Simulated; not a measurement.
# Ca3Mn7Ag2, r2SCAN: a self-consistent calculation at fixed positions

Program: an electronic-structure code (development build), plane waves with its own PAW datasets. The cell is a known structure type with other elements put in, at an estimated volume. It was generated, and needn't be a real material.

## Input

Lengths are in Å, energies in eV and positions fractional. Keys for the starting density, mixing and convergence are left out.

```yaml
crystal:
  lattice:
    - [2.77230318, 4.80176293, 0.0]
    - [-2.77230318, 4.80176293, 0.0]
    - [0.0, -3.20117595, 8.81895624]
  atoms:
    - { symbol: Ca, position: [0.1429, 0.1429, 0.4287] }
    - { symbol: Ca, position: [0.8571, 0.8571, 0.5713] }
    - { symbol: Mn, position: [0.581, 0.581, 0.254] }
    - { symbol: Mn, position: [0.092, 0.581, 0.254] }
    - { symbol: Mn, position: [0.581, 0.092, 0.254] }
    - { symbol: Mn, position: [0.908, 0.419, 0.746] }
    - { symbol: Mn, position: [0.419, 0.419, 0.746] }
    - { symbol: Mn, position: [0.419, 0.908, 0.746] }
    - { symbol: Mn, position: [0.5, 0.5, 0.5] }
    - { symbol: Ca, position: [0.0, 0.0, 0.0] }
    - { symbol: Ag, position: [0.3356, 0.3356, 0.0068] }
    - { symbol: Ag, position: [0.6644, 0.6644, 0.9932] }
kpoints:
  mp_grid: { grid: [4, 4, 2], shift: [0.5, 0.5, 0.5] }
magnetization:
  spin_polarized: false
scf:
  occupations: { method: fermi_dirac, width: 0.0106 }
  lower_state_search: "off"
hamiltonian:
  pseudopotentials: { kind: paw }
  xc: r2scan
basis:
  ecutwfc: 500
```

## Result

- Free energy: -47986.6477 eV per cell, -3998.8873 eV per atom (its zero depends on the PAW datasets)
- Energy extrapolated to zero smearing: -47986.6443 eV per cell
- Valence electrons: 173
- k-points at the start of the run: 10
- Spin: not polarised

Electrons near each atom are the smooth valence density's integral over a sphere (radii in Å: Ca 1.40, Mn 1.40, Ag 1.40). The spheres may overlap, only waves up to 11 Å⁻¹ are summed, and the values aren't ionic charges.

| Atom | Electrons |
|---|---|
| Ca 1 | 8.49 |
| Ca 2 | 8.49 |
| Mn 3 | 14.24 |
| Mn 4 | 14.24 |
| Mn 5 | 14.24 |
| Mn 6 | 14.24 |
| Mn 7 | 14.24 |
| Mn 8 | 14.24 |
| Mn 9 | 14.30 |
| Ca 10 | 8.35 |
| Ag 11 | 18.18 |
| Ag 12 | 18.18 |

Long-wave Fourier components of the smooth valence density, as its integral over the cell times exp(-iG·r), in electrons:

| h k l | d, Å | Re | Im |
|---|---|---|---|
| 0 0 1 | 8.819 | 12.2 | 0.00 |
| 1 1 -1 | 4.725 | -35.4 | 0.00 |
| 0 1 0 | 4.725 | -35.4 | 0.00 |
| 1 0 0 | 4.725 | -35.4 | 0.00 |
| 1 1 0 | 4.514 | -8.47 | 0.00 |
| 0 1 -1 | 4.514 | -8.47 | 0.00 |
| 1 0 -1 | 4.514 | -8.47 | 0.00 |
| 0 0 2 | 4.410 | -15.0 | 0.00 |
| 1 1 -2 | 3.886 | 0.98 | 0.00 |
| 0 1 1 | 3.886 | 0.99 | 0.00 |
| 1 0 1 | 3.886 | 0.99 | 0.00 |
| 1 1 1 | 3.556 | 1.04 | 0.00 |
| 0 1 -2 | 3.556 | 1.03 | 0.00 |
| 1 0 -2 | 3.556 | 1.03 | 0.00 |

This state isn't known to be the ground state.
